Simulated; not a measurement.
# O4Ga2H2Mn2Bi2, PBE: a self-consistent calculation at fixed positions

Program: an electronic-structure code (development build), plane waves with its own PAW datasets. The cell is a stack of two films. It was generated, and needn't be a real material.

## Input

Lengths are in Å, energies in eV and positions fractional. Keys for the starting density, mixing and convergence are left out.

```yaml
crystal:
  lattice:
    - [3.948394, 0.024692, 0.048525]
    - [-1.859949, 4.426162, -0.018177]
    - [0.118148, 0.011333, 9.865666]
  atoms:
    - { symbol: O, position: [0.440244, 0.68064, 0.288633] }
    - { symbol: O, position: [0.911174, 0.517431, 0.091943] }
    - { symbol: Ga, position: [0.006283, 0.288892, 0.290614] }
    - { symbol: Ga, position: [0.337213, 0.9062, 0.097803] }
    - { symbol: O, position: [0.4409, 0.146009, 0.288101] }
    - { symbol: O, position: [0.896959, 0.032379, 0.097334] }
    - { symbol: H, position: [0.664976, 0.666841, 0.293158] }
    - { symbol: H, position: [0.670155, 0.498399, 0.093837] }
    - { symbol: Mn, position: [0.566698, 0.809773, 0.630328] }
    - { symbol: Mn, position: [0.583434, 0.804071, 0.886241] }
    - { symbol: Bi, position: [0.91043, 0.473232, 0.757505] }
    - { symbol: Bi, position: [0.237665, 0.139588, 0.504085] }
kpoints:
  mp_grid: { grid: [5, 4, 2], shift: [0.5, 0.0, 0.0] }
magnetization:
  spin_polarized: false
scf:
  occupations: { method: fermi_dirac, width: 0.0781 }
  lower_state_search: "off"
hamiltonian:
  pseudopotentials: { kind: paw }
  xc: pbe
basis:
  ecutwfc: 420
```

## Result

- Free energy: -42448.7127 eV per cell, -3537.3927 eV per atom (its zero depends on the PAW datasets)
- Energy extrapolated to zero smearing: -42448.5720 eV per cell
- Valence electrons: 112
- k-points at the start of the run: 22
- Spin: not polarised

Electrons near each atom are the smooth valence density's integral over a sphere (radii in Å: O 0.95, Ga 1.40, H 0.66, Mn 1.40, Bi 1.40). The spheres may overlap, only waves up to 11 Å⁻¹ are summed, and the values aren't ionic charges.

| Atom | Electrons |
|---|---|
| O 1 | 5.88 |
| O 2 | 5.86 |
| Ga 3 | 12.25 |
| Ga 4 | 12.32 |
| O 5 | 5.67 |
| O 6 | 5.58 |
| H 7 | 1.20 |
| H 8 | 1.19 |
| Mn 9 | 14.34 |
| Mn 10 | 14.23 |
| Bi 11 | 12.87 |
| Bi 12 | 12.95 |

Long-wave Fourier components of the smooth valence density, as its integral over the cell times exp(-iG·r), in electrons:

| h k l | d, Å | Re | Im |
|---|---|---|---|
| 0 0 1 | 9.864 | 2.20 | -4.21 |
| 0 0 2 | 4.932 | -10.9 | -9.99 |
| 0 1 0 | 4.438 | 11.1 | 9.57 |
| 0 1 1 | 4.050 | -19.5 | 8.32 |
| 0 1 -1 | 4.044 | 19.1 | 22.0 |
| 1 0 0 | 3.649 | -8.79 | 0.32 |
| 1 -1 0 | 3.563 | -10.2 | 19.6 |
| 1 0 1 | 3.448 | -14.7 | 1.48 |
| 1 0 -1 | 3.397 | 17.6 | 17.1 |
| 1 -1 1 | 3.374 | -17.9 | 0.90 |
| 1 -1 -1 | 3.329 | -8.68 | -1.33 |
| 0 1 2 | 3.302 | 26.1 | -5.13 |
| 0 1 -2 | 3.295 | 9.61 | 13.4 |
| 0 0 3 | 3.288 | 1.30 | 3.55 |

This state isn't known to be the ground state.
